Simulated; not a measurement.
# O6Ga2B2, PBE: a self-consistent calculation at fixed positions

Program: an electronic-structure code (development build), plane waves with its own PAW datasets. The cell is a known structure type with other elements put in, then strained and with its atoms displaced. It was generated, and needn't be a real material.

## Input

Lengths are in Å, energies in eV and positions fractional. Keys for the starting density, mixing and convergence are left out.

```yaml
crystal:
  lattice:
    - [1.424738, 2.56249, -0.014464]
    - [-1.550119, 2.634879, 0.001385]
    - [-0.057648, -0.027465, 10.970493]
  atoms:
    - { symbol: O, position: [0.350139, 0.323836, 0.079977] }
    - { symbol: O, position: [0.640479, 0.668307, 0.586412] }
    - { symbol: O, position: [0.300627, 0.348593, 0.412838] }
    - { symbol: O, position: [0.68341, 0.67912, 0.917221] }
    - { symbol: O, position: [0.993468, 0.999467, 0.247325] }
    - { symbol: O, position: [0.993009, 0.019855, 0.760077] }
    - { symbol: Ga, position: [0.342448, 0.334988, 0.255681] }
    - { symbol: Ga, position: [0.694993, 0.632524, 0.754536] }
    - { symbol: B, position: [0.994479, 0.983348, 0.994368] }
    - { symbol: B, position: [0.96461, 0.003378, 0.496807] }
kpoints:
  mp_grid: { grid: [7, 7, 2], shift: [0.5, 0.0, 0.0] }
magnetization:
  spin_polarized: false
scf:
  occupations: { method: fermi_dirac }
  lower_state_search: "off"
hamiltonian:
  pseudopotentials: { kind: paw }
  xc: pbe
basis:
  ecutwfc: 420
```

## Result

- Free energy: -11273.8518 eV per cell, -1127.3852 eV per atom (its zero depends on the PAW datasets)
- Energy extrapolated to zero smearing: -11273.8518 eV per cell
- Valence electrons: 68
- k-points at the start of the run: 50
- Spin: not polarised

Electrons near each atom are the smooth valence density's integral over a sphere (radii in Å: O 0.95, Ga 1.40, B 1.15). The spheres may overlap, only waves up to 11 Å⁻¹ are summed, and the values aren't ionic charges.

| Atom | Electrons |
|---|---|
| O 1 | 5.63 |
| O 2 | 5.63 |
| O 3 | 5.71 |
| O 4 | 5.72 |
| O 5 | 6.09 |
| O 6 | 6.10 |
| Ga 7 | 15.09 |
| Ga 8 | 15.08 |
| B 9 | 2.28 |
| B 10 | 2.16 |

Long-wave Fourier components of the smooth valence density, as its integral over the cell times exp(-iG·r), in electrons:

| h k l | d, Å | Re | Im |
|---|---|---|---|
| 0 0 1 | 10.970 | 0.63 | 0.10 |
| 0 0 2 | 5.485 | -18.4 | 2.26 |
| 0 0 3 | 3.657 | 0.03 | 0.13 |
| 0 0 4 | 2.743 | 18.6 | -3.01 |
| 0 1 0 | 2.635 | -7.83 | -1.21 |
| 1 1 0 | 2.596 | -6.01 | 0.23 |
| 0 1 1 | 2.566 | -18.9 | -0.87 |
| 0 1 -1 | 2.558 | 20.6 | 1.48 |
| 1 1 -1 | 2.530 | -22.2 | 0.52 |
| 1 0 0 | 2.527 | -5.32 | 1.12 |
| 1 1 1 | 2.523 | 21.6 | 0.17 |
| 1 0 -1 | 2.469 | 21.3 | -0.12 |
| 1 0 1 | 2.456 | -20.9 | 2.64 |
| 0 1 2 | 2.382 | -0.56 | 1.05 |

This state isn't known to be the ground state.
